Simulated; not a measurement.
# I2As2Se4Mn2, PBE: a self-consistent calculation at fixed positions

Program: an electronic-structure code (development build), plane waves with its own PAW datasets. The cell is a slab in vacuum. It was generated, and needn't be a real material.

## Input

Lengths are in Å, energies in eV and positions fractional. Keys for the starting density, mixing and convergence are left out.

```yaml
crystal:
  lattice:
    - [10.295271, 0.0, 0.0]
    - [0.171534, 3.904477, 0.0]
    - [0.0, 0.0, 22.52271013]
  atoms:
    - { symbol: I, position: [0.923825, 0.287053, 0.42066927] }
    - { symbol: I, position: [0.071282, 0.246118, 0.58769089] }
    - { symbol: As, position: [0.301881, 0.256899, 0.37739686] }
    - { symbol: As, position: [0.678819, 0.248594, 0.62260314] }
    - { symbol: Se, position: [0.746301, 0.720232, 0.54436963] }
    - { symbol: Se, position: [0.260509, 0.748113, 0.45576395] }
    - { symbol: Se, position: [0.552678, 0.253849, 0.41609954] }
    - { symbol: Se, position: [0.441804, 0.198129, 0.58722377] }
    - { symbol: Mn, position: [0.494871, 0.750627, 0.50156586] }
    - { symbol: Mn, position: [0.005895, 0.721341, 0.5019391] }
kpoints:
  mp_grid: { grid: [2, 5, 1], shift: [0.5, 0.0, 0.0] }
magnetization:
  spin_polarized: false
scf:
  occupations: { method: fermi_dirac }
  lower_state_search: "off"
hamiltonian:
  pseudopotentials: { kind: paw }
  xc: pbe
efield:
  axis: 3
  dipole_correction: true
basis:
  ecutwfc: 420
```

## Result

- Free energy: -54409.0415 eV per cell, -5440.9042 eV per atom (its zero depends on the PAW datasets)
- Energy extrapolated to zero smearing: -54408.7410 eV per cell
- Valence electrons: 158
- k-points at the start of the run: 5
- Spin: not polarised

Electrons near each atom are the smooth valence density's integral over a sphere (radii in Å: I 1.40, As 1.40, Se 1.40, Mn 1.40). The spheres may overlap, only waves up to 11 Å⁻¹ are summed, and the values aren't ionic charges.

| Atom | Electrons |
|---|---|
| I 1 | 15.05 |
| I 2 | 15.05 |
| As 3 | 13.63 |
| As 4 | 13.64 |
| Se 5 | 14.77 |
| Se 6 | 14.82 |
| Se 7 | 14.73 |
| Se 8 | 14.80 |
| Mn 9 | 13.98 |
| Mn 10 | 14.04 |

Long-wave Fourier components of the smooth valence density, as its integral over the cell times exp(-iG·r), in electrons:

| h k l | d, Å | Re | Im |
|---|---|---|---|
| 0 0 1 | 22.523 | -138 | 1.39 |
| 0 0 2 | 11.261 | 87.1 | -1.82 |
| 1 0 0 | 10.285 | -12.2 | -1.68 |
| 1 0 1 | 9.356 | -5.13 | 0.95 |
| 1 0 -1 | 9.356 | 23.0 | 1.52 |
| 1 0 2 | 7.595 | 19.2 | 0.17 |
| 1 0 -2 | 7.595 | -21.3 | -0.53 |
| 0 0 3 | 7.508 | -27.9 | 0.91 |
| 1 0 3 | 6.064 | -23.3 | -0.96 |
| 1 0 -3 | 6.064 | 9.54 | -0.69 |
| 0 0 4 | 5.631 | -17.0 | 0.97 |
| 2 0 0 | 5.143 | 18.4 | 0.10 |
| 2 0 1 | 5.014 | -4.44 | 1.61 |
| 2 0 -1 | 5.014 | -33.9 | -2.99 |

This state isn't known to be the ground state.
